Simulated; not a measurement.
# ScF6Rb2Eu, PBE +U: a self-consistent calculation at fixed positions

Program: an electronic-structure code (development build), plane waves with its own PAW datasets. The cell is a known structure type with other elements put in, at an estimated volume. It was generated, and needn't be a real material.

## Input

Lengths are in Å, energies in eV and positions fractional. Keys for the starting density, mixing and convergence are left out.

```yaml
crystal:
  lattice:
    - [0.0, 4.51482318, 4.51482318]
    - [4.51482318, 0.0, 4.51482318]
    - [4.51482318, 4.51482318, 0.0]
  atoms:
    - { symbol: Sc, position: [0.0, 0.0, 0.0] }
    - { symbol: F, position: [0.78, 0.22, 0.22] }
    - { symbol: F, position: [0.22, 0.78, 0.22] }
    - { symbol: F, position: [0.22, 0.78, 0.78] }
    - { symbol: F, position: [0.78, 0.22, 0.78] }
    - { symbol: F, position: [0.22, 0.22, 0.78] }
    - { symbol: F, position: [0.78, 0.78, 0.22] }
    - { symbol: Rb, position: [0.25, 0.25, 0.25] }
    - { symbol: Rb, position: [0.75, 0.75, 0.75] }
    - { symbol: Eu, position: [0.5, 0.5, 0.5], spin: 7.0 }
kpoints:
  mp_grid: { grid: [4, 4, 4], shift: [0.0, 0.0, 0.0] }
magnetization:
  spin_polarized: true
scf:
  occupations: { method: fermi_dirac }
hamiltonian:
  pseudopotentials: { kind: paw }
  xc: pbe
  hubbard:
    projectors: all-electron-ortho-atomic
    sites: [{ species: Eu, l: f, u_eff: 7.15 }]
    double_counting: amf
basis:
  ecutwfc: 420
```

## Result

- Free energy: -22309.2469 eV per cell, -2230.9247 eV per atom (its zero depends on the PAW datasets)
- Energy extrapolated to zero smearing: -22309.1834 eV per cell
- Valence electrons: 88
- k-points at the start of the run: 36 (the crystal's symmetry wasn't imposed)
- Spin: collinear
- Total spin moment of the cell: about 1.1 μB

Electrons near each atom are the smooth valence density's integral over a sphere (radii in Å: Sc 1.40, F 0.96, Rb 1.40, Eu 1.40). The spheres may overlap, only waves up to 11 Å⁻¹ are summed, and the values aren't ionic charges. The spin moments are the program's own, from other spheres that don't overlap.

| Atom | Electrons | Spin moment, μB |
|---|---|---|
| Sc 1 | 10.49 | 0.04 |
| F 2 | 6.73 | 0.00 |
| F 3 | 6.73 | 0.00 |
| F 4 | 6.73 | 0.00 |
| F 5 | 6.73 | 0.00 |
| F 6 | 6.73 | 0.00 |
| F 7 | 6.73 | 0.00 |
| Rb 8 | 7.46 | 0.00 |
| Rb 9 | 7.46 | 0.00 |
| Eu 10 | 14.84 | 0.98 |

Eigenvalues of the Hubbard occupation matrices (spin up; spin down):

- Eu 10 4f: 0.00 0.00 0.00 1.00 1.00 1.00 1.00; 0.00 0.00 0.00 0.00 1.00 1.00 1.00

Long-wave Fourier components of the smooth valence density, as its integral over the cell times exp(-iG·r), in electrons:

| h k l | d, Å | Re | Im |
|---|---|---|---|
| 0 0 1 | 5.213 | 2.49 | 0.00 |
| 0 1 0 | 5.213 | 2.49 | 0.00 |
| 1 0 0 | 5.213 | 2.49 | 0.00 |
| 1 1 1 | 5.213 | 2.49 | 0.00 |
| 0 1 1 | 4.515 | 22.4 | 0.00 |
| 1 0 1 | 4.515 | 22.4 | 0.00 |
| 1 1 0 | 4.515 | 22.4 | 0.00 |
| 0 1 -1 | 3.192 | 16.1 | 0.00 |
| 1 0 -1 | 3.192 | 16.1 | 0.00 |
| 1 1 2 | 3.192 | 16.1 | 0.00 |
| 1 2 1 | 3.192 | 16.1 | 0.00 |
| 1 -1 0 | 3.192 | 16.1 | 0.00 |
| 2 1 1 | 3.192 | 16.1 | 0.00 |
| 0 1 2 | 2.723 | -4.91 | 0.00 |

This state isn't known to be the ground state.
